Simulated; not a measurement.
# Sn2In2Se8Li4, PBEsol: a self-consistent calculation at fixed positions

Program: an electronic-structure code (development build), plane waves with its own PAW datasets. The cell is a known structure type with other elements put in, at an estimated volume. It was generated, and needn't be a real material.

## Input

Lengths are in Å, energies in eV and positions fractional. Keys for the starting density, mixing and convergence are left out.

```yaml
crystal:
  lattice:
    - [8.36641, 0.0, 0.0]
    - [0.0, 7.328325, 0.0]
    - [0.0, 0.0, 6.823743]
  atoms:
    - { symbol: Sn, position: [0.5, 0.16993, 0.80797] }
    - { symbol: Sn, position: [0.0, 0.83007, 0.30797] }
    - { symbol: In, position: [0.5, 0.84284, 0.30459] }
    - { symbol: In, position: [0.0, 0.15716, 0.80459] }
    - { symbol: Se, position: [0.5, 0.18476, 0.1754] }
    - { symbol: Se, position: [0.0, 0.81524, 0.6754] }
    - { symbol: Se, position: [0.5, 0.84406, 0.6973] }
    - { symbol: Se, position: [0.0, 0.15594, 0.1973] }
    - { symbol: Se, position: [0.25928, 0.3368, 0.6806] }
    - { symbol: Se, position: [0.24072, 0.6632, 0.1806] }
    - { symbol: Se, position: [0.74072, 0.3368, 0.6806] }
    - { symbol: Se, position: [0.75928, 0.6632, 0.1806] }
    - { symbol: Li, position: [0.2453, 0.3324, 0.304] }
    - { symbol: Li, position: [0.2547, 0.6676, 0.804] }
    - { symbol: Li, position: [0.7547, 0.3324, 0.304] }
    - { symbol: Li, position: [0.7453, 0.6676, 0.804] }
kpoints:
  mp_grid: { grid: [2, 3, 3], shift: [0.0, 0.5, 0.0] }
magnetization:
  spin_polarized: false
scf:
  occupations: { method: gaussian, width: 0.0766 }
  lower_state_search: "off"
hamiltonian:
  pseudopotentials: { kind: paw }
  xc: pbesol
basis:
  ecutwfc: 420
```

## Result

- Free energy: -67166.7188 eV per cell, -4197.9199 eV per atom (its zero depends on the PAW datasets)
- Energy extrapolated to zero smearing: -67166.7097 eV per cell
- Valence electrons: 194
- k-points at the start of the run: 8
- Spin: not polarised

Electrons near each atom are the smooth valence density's integral over a sphere (radii in Å: Sn 1.40, In 1.40, Se 1.40, Li 1.40). The spheres may overlap, only waves up to 11 Å⁻¹ are summed, and the values aren't ionic charges.

| Atom | Electrons |
|---|---|
| Sn 1 | 12.43 |
| Sn 2 | 12.43 |
| In 3 | 11.47 |
| In 4 | 11.47 |
| Se 5 | 15.09 |
| Se 6 | 15.09 |
| Se 7 | 15.10 |
| Se 8 | 15.10 |
| Se 9 | 15.07 |
| Se 10 | 15.07 |
| Se 11 | 15.07 |
| Se 12 | 15.07 |
| Li 13 | 2.80 |
| Li 14 | 2.80 |
| Li 15 | 2.80 |
| Li 16 | 2.80 |

Long-wave Fourier components of the smooth valence density, as its integral over the cell times exp(-iG·r), in electrons:

| h k l | d, Å | Re | Im |
|---|---|---|---|
| 0 1 0 | 7.328 | 17.0 | 0.00 |
| 1 1 0 | 5.513 | 0.00 | 7.26 |
| 1 -1 0 | 5.513 | 0.00 | -7.26 |
| 1 0 1 | 5.288 | -3.22 | -5.98 |
| 1 0 -1 | 5.288 | -3.22 | 5.98 |
| 0 1 1 | 4.994 | 25.1 | -8.89 |
| 0 1 -1 | 4.994 | -25.1 | -8.89 |
| 1 1 1 | 4.288 | -0.61 | -2.26 |
| 1 1 -1 | 4.288 | -0.61 | 2.26 |
| 1 -1 1 | 4.288 | -0.61 | -2.26 |
| 1 -1 -1 | 4.288 | -0.61 | 2.26 |
| 2 0 0 | 4.183 | 30.6 | 0.00 |
| 0 2 0 | 3.664 | -69.8 | 0.00 |
| 2 1 0 | 3.633 | 70.9 | 0.00 |

This state isn't known to be the ground state.
